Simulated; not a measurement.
# O6Pd6, PBE: a self-consistent calculation at fixed positions

Program: an electronic-structure code (development build), plane waves with its own PAW datasets. The cell is a slab in vacuum. It was generated, and needn't be a real material.

## Input

Lengths are in Å, energies in eV and positions fractional. Keys for the starting density, mixing and convergence are left out.

```yaml
crystal:
  lattice:
    - [3.069439, 0.0, 0.0]
    - [0.027312, 3.079087, 0.0]
    - [0.0, 0.0, 27.291926]
  atoms:
    - { symbol: O, position: [0.008845, 0.947833, 0.12352] }
    - { symbol: O, position: [0.965738, 0.99716, 0.326094] }
    - { symbol: O, position: [0.970903, 0.973475, 0.518348] }
    - { symbol: O, position: [0.006936, 0.98915, 0.025453] }
    - { symbol: O, position: [0.97273, 0.986325, 0.222521] }
    - { symbol: O, position: [0.956211, 0.990911, 0.41976] }
    - { symbol: Pd, position: [0.52248, 0.003733, 0.078463] }
    - { symbol: Pd, position: [0.507043, 0.006145, 0.271833] }
    - { symbol: Pd, position: [0.505789, 0.989436, 0.471176] }
    - { symbol: Pd, position: [0.001245, 0.478438, 0.173271] }
    - { symbol: Pd, position: [0.975661, 0.500157, 0.371379] }
    - { symbol: Pd, position: [0.967469, 0.476606, 0.570885] }
kpoints:
  mp_grid: { grid: [6, 6, 1], shift: [0.5, 0.5, 0.0] }
magnetization:
  spin_polarized: false
scf:
  occupations: { method: fermi_dirac }
  lower_state_search: "off"
hamiltonian:
  pseudopotentials: { kind: paw }
  xc: pbe
basis:
  ecutwfc: 420
```

## Result

- Free energy: -45228.7187 eV per cell, -3769.0599 eV per atom (its zero depends on the PAW datasets)
- Energy extrapolated to zero smearing: -45228.5821 eV per cell
- Valence electrons: 144
- k-points at the start of the run: 18
- Spin: not polarised

Electrons near each atom are the smooth valence density's integral over a sphere (radii in Å: O 0.95, Pd 1.40). The spheres may overlap, only waves up to 11 Å⁻¹ are summed, and the values aren't ionic charges.

| Atom | Electrons |
|---|---|
| O 1 | 5.72 |
| O 2 | 5.67 |
| O 3 | 5.63 |
| O 4 | 5.34 |
| O 5 | 5.66 |
| O 6 | 5.67 |
| Pd 7 | 17.46 |
| Pd 8 | 17.41 |
| Pd 9 | 17.56 |
| Pd 10 | 17.50 |
| Pd 11 | 17.65 |
| Pd 12 | 17.07 |

Long-wave Fourier components of the smooth valence density, as the integral over the cell of the density times exp(-iG·r), in electrons:

| h k l | d, Å | Re | Im |
|---|---|---|---|
| 0 0 1 | 27.292 | -27.2 | -69.0 |
| 0 0 2 | 13.646 | 15.2 | -15.4 |
| 0 0 3 | 9.097 | -15.9 | -7.46 |
| 0 0 4 | 6.823 | -1.53 | -17.6 |
| 0 0 5 | 5.458 | -1.84 | 2.21 |
| 0 0 6 | 4.549 | -10.4 | -8.58 |
| 0 0 7 | 3.899 | 1.02 | -4.31 |
| 0 0 8 | 3.412 | -7.03 | 5.63 |
| 0 1 0 | 3.079 | 25.9 | -0.09 |
| 1 0 0 | 3.069 | 25.5 | 9.95 |
| 0 1 1 | 3.060 | 8.77 | -18.5 |
| 0 1 -1 | 3.060 | 7.89 | 19.1 |
| 1 0 1 | 3.050 | -8.22 | -12.8 |
| 1 0 -1 | 3.050 | -15.1 | 2.91 |

This state isn't known to be the ground state.
